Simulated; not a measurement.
# Cm, PBE: a self-consistent calculation at fixed positions

Program: an electronic-structure code (development build), plane waves with its own PAW datasets. The system is an isolated atom, molecule or cluster in a periodic box.

## Input

Lengths are in Å, energies in eV and positions fractional. Keys for the starting density, mixing and convergence are left out.

```yaml
crystal:
  lattice:
    - [6.684572, 0.0, 0.0]
    - [0.0, 8.062554, 0.0]
    - [0.0, 0.0, 8.505003]
  atoms:
    - { symbol: Cm, position: [0.553262, 0.530099, 0.431998] }
kpoints:
  mp_grid: { grid: [1, 1, 1], shift: [0.0, 0.0, 0.0] }
magnetization:
  spin_polarized: false
scf:
  occupations: { method: fermi_dirac }
  lower_state_search: "off"
hamiltonian:
  pseudopotentials: { kind: paw }
  xc: pbe
basis:
  ecutwfc: 420
```

## Result

- Free energy: -16187.4627 eV per cell, -16187.4627 eV per atom (its zero depends on the PAW datasets)
- Energy extrapolated to zero smearing: -16186.9846 eV per cell
- Valence electrons: 18
- k-points at the start of the run: 1
- Spin: not polarised

Electrons near each atom are the smooth valence density's integral over a sphere (radii in Å: Cm 1.40). The spheres may overlap, only waves up to 11 Å⁻¹ are summed, and the values aren't ionic charges.

| Atom | Electrons |
|---|---|
| Cm 1 | 15.42 |

Long-wave Fourier components of the smooth valence density, as its integral over the cell times exp(-iG·r), in electrons:

| h k l | d, Å | Re | Im |
|---|---|---|---|
| 0 0 1 | 8.505 | -14.8 | -6.73 |
| 0 1 0 | 8.063 | -15.8 | 3.02 |
| 1 0 0 | 6.685 | -14.4 | 5.00 |
| 0 1 1 | 5.851 | 14.3 | 3.47 |
| 0 1 -1 | 5.851 | 12.0 | -8.50 |
| 1 0 1 | 5.256 | 14.0 | 1.30 |
| 1 0 -1 | 5.256 | 10.2 | -9.69 |
| 1 1 0 | 5.146 | 12.0 | -6.96 |
| 1 -1 0 | 5.146 | 13.8 | -2.02 |
| 1 1 1 | 4.403 | -12.9 | 1.25 |
| 1 1 -1 | 4.403 | -7.51 | 10.5 |
| 1 -1 1 | 4.403 | -12.4 | -3.59 |
| 1 -1 -1 | 4.403 | -10.9 | 7.01 |
| 0 0 2 | 4.253 | 8.38 | 9.62 |

This state isn't known to be the ground state.
